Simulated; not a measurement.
# Na2B6P6, a composed functional: a self-consistent calculation at fixed positions

Program: an electronic-structure code (development build), plane waves with its own PAW datasets. The cell is a known structure type with other elements put in, then strained and with its atoms displaced. It was generated, and needn't be a real material.

## Input

Lengths are in Å, energies in eV and positions fractional. Keys for the starting density, mixing and convergence are left out.

```yaml
crystal:
  lattice:
    - [3.245622, -0.001282, 0.020941]
    - [-0.002972, 7.630148, -0.004612]
    - [0.059642, -0.005668, 9.393553]
  atoms:
    - { symbol: Na, position: [0.982818, 0.373315, 0.993738] }
    - { symbol: Na, position: [0.972887, 0.628537, 0.512522] }
    - { symbol: B, position: [0.531495, 0.177175, 0.406911] }
    - { symbol: B, position: [0.532089, 0.787411, 0.921096] }
    - { symbol: B, position: [0.99517, 0.711176, 0.211356] }
    - { symbol: B, position: [0.007475, 0.294871, 0.736022] }
    - { symbol: B, position: [0.002183, 0.981185, 0.141724] }
    - { symbol: B, position: [0.002746, 0.975211, 0.647927] }
    - { symbol: P, position: [0.027574, 0.248678, 0.279172] }
    - { symbol: P, position: [0.985651, 0.789208, 0.779017] }
    - { symbol: P, position: [0.541045, 0.07338, 0.998106] }
    - { symbol: P, position: [0.52363, 0.922092, 0.511093] }
    - { symbol: P, position: [0.520312, 0.653782, 0.077952] }
    - { symbol: P, position: [0.477253, 0.377097, 0.560757] }
kpoints:
  mp_grid: { grid: [6, 3, 2], shift: [0.5, 0.0, 0.5] }
magnetization:
  spin_polarized: false
scf:
  occupations: { method: fermi_dirac }
  lower_state_search: "off"
hamiltonian:
  pseudopotentials: { kind: paw }
  xc:
    exchange: { pbe: { weight: 1.0, kappa: 0.959, mu: 0.217 } }
    correlation: pbe
basis:
  ecutwfc: 420
```

## Result

- Free energy: -8438.7086 eV per cell, -602.7649 eV per atom (its zero depends on the PAW datasets)
- Energy extrapolated to zero smearing: -8438.5567 eV per cell
- Valence electrons: 66
- k-points at the start of the run: 18
- Spin: not polarised

Electrons near each atom are the smooth valence density's integral over a sphere (radii in Å: Na 1.40, B 1.15, P 1.39). The spheres may overlap, only waves up to 11 Å⁻¹ are summed, and the values aren't ionic charges.

| Atom | Electrons |
|---|---|
| Na 1 | 8.44 |
| Na 2 | 8.53 |
| B 3 | 2.74 |
| B 4 | 3.01 |
| B 5 | 2.45 |
| B 6 | 2.12 |
| B 7 | 2.36 |
| B 8 | 2.78 |
| P 9 | 4.43 |
| P 10 | 4.76 |
| P 11 | 4.34 |
| P 12 | 4.56 |
| P 13 | 4.93 |
| P 14 | 4.38 |

Long-wave Fourier components of the smooth valence density, as its integral over the cell times exp(-iG·r), in electrons:

| h k l | d, Å | Re | Im |
|---|---|---|---|
| 0 0 1 | 9.393 | 0.44 | 0.83 |
| 0 1 0 | 7.630 | -2.86 | 1.53 |
| 0 1 -1 | 5.926 | 3.42 | -4.03 |
| 0 1 1 | 5.919 | -2.77 | -3.72 |
| 0 0 2 | 4.697 | 16.9 | -5.34 |
| 0 1 -2 | 4.002 | -10.9 | -0.59 |
| 0 1 2 | 3.997 | -4.51 | 1.37 |
| 0 2 0 | 3.815 | -5.52 | 1.94 |
| 0 2 -1 | 3.536 | 4.45 | 7.10 |
| 0 2 1 | 3.533 | -6.83 | 8.51 |
| 1 0 0 | 3.245 | 12.3 | 3.09 |
| 0 0 3 | 3.131 | -0.65 | 2.31 |
| 1 0 1 | 3.080 | 0.09 | 1.39 |
| 1 0 -1 | 3.055 | 0.67 | -0.61 |

This state isn't known to be the ground state.
